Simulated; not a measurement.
# Se4TiZr, a composed functional: a self-consistent calculation at fixed positions

Program: an electronic-structure code (development build), plane waves with its own PAW datasets. The cell is strained, with displaced atoms. It was generated, and needn't be a real material.

## Input

Lengths are in Å, energies in eV and positions fractional. Keys for the starting density, mixing and convergence are left out.

```yaml
crystal:
  lattice:
    - [6.066567, 0.011814, -0.011004]
    - [0.007106, 3.650174, 0.008609]
    - [-0.011184, 0.014548, 6.173799]
  atoms:
    - { symbol: Se, position: [0.205268, 0.023353, 0.352436] }
    - { symbol: Se, position: [0.777517, 0.977948, 0.614568] }
    - { symbol: Ti, position: [0.995377, 0.020676, 0.976943], spin: 1.0 }
    - { symbol: Se, position: [0.279054, 0.47873, 0.853424] }
    - { symbol: Se, position: [0.785058, 0.485778, 0.161588] }
    - { symbol: Zr, position: [0.000664, 0.492652, 0.482819] }
kpoints:
  mp_grid: { grid: [2, 3, 2], shift: [0, 0, 0] }
magnetization:
  spin_polarized: true
scf:
  occupations: { method: fermi_dirac }
hamiltonian:
  pseudopotentials: { kind: paw }
  xc: { preset: r2scan0, exx: 0.198 }
basis:
  ecutwfc: 500
```

## Result

The hybrid ran on the mesh above. Its free energy and density were then corrected to a 3×5×3 mesh, by adding the change that an r2SCAN run showed between the two meshes.

- Free energy: -28613.3792 eV per cell, -4768.8965 eV per atom (its zero depends on the PAW datasets)
- Valence electrons: 88
- k-points at the start of the run: 8
- Spin: collinear, with every site's spin moment under 0.01 μB

Electrons near each atom are the smooth valence density's integral over a sphere (radii in Å: Se 1.40, Ti 1.40, Zr 1.40). The spheres may overlap, only waves up to 11 Å⁻¹ are summed, and the values aren't ionic charges.

| Atom | Electrons |
|---|---|
| Se 1 | 15.54 |
| Se 2 | 15.43 |
| Ti 3 | 10.83 |
| Se 4 | 15.05 |
| Se 5 | 15.36 |
| Zr 6 | 10.65 |

Long-wave Fourier components of the smooth valence density, as its integral over the cell times exp(-iG·r), in electrons:

| h k l | d, Å | Re | Im |
|---|---|---|---|
| 0 0 1 | 6.174 | -2.74 | -2.36 |
| 1 0 0 | 6.066 | 26.9 | 0.45 |
| 1 0 -1 | 4.335 | -5.52 | 2.43 |
| 1 0 1 | 4.319 | -0.62 | -8.30 |
| 0 1 0 | 3.650 | 0.90 | -4.25 |
| 0 1 1 | 3.149 | -16.2 | -1.44 |
| 0 1 -1 | 3.136 | -12.4 | -3.14 |
| 1 1 0 | 3.133 | 2.13 | -0.91 |
| 1 -1 0 | 3.122 | 9.30 | 1.94 |
| 0 0 2 | 3.087 | 3.35 | 3.79 |
| 2 0 0 | 3.033 | -26.6 | 6.84 |
| 1 1 1 | 2.796 | -21.8 | 0.97 |
| 1 -1 -1 | 2.793 | 37.6 | -5.70 |
| 1 1 -1 | 2.791 | 42.4 | -3.48 |

This state isn't known to be the ground state.
